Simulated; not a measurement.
# Th2Te2O2, HSE06: a self-consistent calculation at fixed positions

Program: an electronic-structure code (development build), plane waves with its own PAW datasets. The cell matches entry 4329801 of the Crystallography Open Database, at 1.024 times its volume per atom.

## Input

Lengths are in Å, energies in eV and positions fractional. Keys for the starting density, mixing and convergence are left out.

```yaml
crystal:
  lattice:
    - [4.149405, 0.0, 0.0]
    - [0.0, 4.149405, 0.0]
    - [0.0, 0.0, 7.587607]
  atoms:
    - { symbol: Th, position: [0.25, 0.25, 0.17116] }
    - { symbol: Th, position: [0.75, 0.75, 0.82884] }
    - { symbol: Te, position: [0.25, 0.25, 0.63421] }
    - { symbol: Te, position: [0.75, 0.75, 0.36579] }
    - { symbol: O, position: [0.75, 0.25, 0.0] }
    - { symbol: O, position: [0.25, 0.75, 0.0] }
kpoints:
  mp_grid: { grid: [3, 3, 2], shift: [0, 0, 0] }
magnetization:
  spin_polarized: false
scf:
  occupations: { method: fermi_dirac }
hamiltonian:
  pseudopotentials: { kind: paw }
  xc: hse06
basis:
  ecutwfc: 420
```

## Result

The hybrid ran on the mesh above. Its free energy and density were then corrected to a 4×4×3 mesh, by adding the change that a PBE run showed between the two meshes.

- Free energy: -41586.6415 eV per cell, -6931.1069 eV per atom (its zero depends on the PAW datasets)
- Valence electrons: 68
- k-points at the start of the run: 6
- Spin: not polarised

Electrons near each atom are the smooth valence density's integral over a sphere (radii in Å: Th 1.40, Te 1.40, O 0.95). The spheres may overlap, only waves up to 11 Å⁻¹ are summed, and the values aren't ionic charges.

| Atom | Electrons |
|---|---|
| Th 1 | 8.42 |
| Th 2 | 8.42 |
| Te 3 | 14.26 |
| Te 4 | 14.26 |
| O 5 | 5.74 |
| O 6 | 5.74 |

Long-wave Fourier components of the smooth valence density, as its integral over the cell times exp(-iG·r), in electrons:

| h k l | d, Å | Re | Im |
|---|---|---|---|
| 0 0 1 | 7.588 | 1.36 | 0.00 |
| 0 0 2 | 3.794 | 1.29 | 0.00 |
| 0 1 1 | 3.641 | 7.19 | 0.00 |
| 0 1 -1 | 3.641 | -7.19 | 0.00 |
| 1 0 1 | 3.641 | 7.19 | 0.00 |
| 1 0 -1 | 3.641 | -7.19 | 0.00 |
| 1 1 0 | 2.934 | -16.7 | 0.00 |
| 1 -1 0 | 2.934 | 16.7 | 0.00 |
| 0 1 2 | 2.800 | -23.0 | 0.00 |
| 0 1 -2 | 2.800 | 23.0 | 0.00 |
| 1 0 2 | 2.800 | -23.0 | 0.00 |
| 1 0 -2 | 2.800 | 23.0 | 0.00 |
| 1 1 1 | 2.737 | 17.1 | 0.00 |
| 1 1 -1 | 2.737 | 17.1 | 0.00 |

This state isn't known to be the ground state.
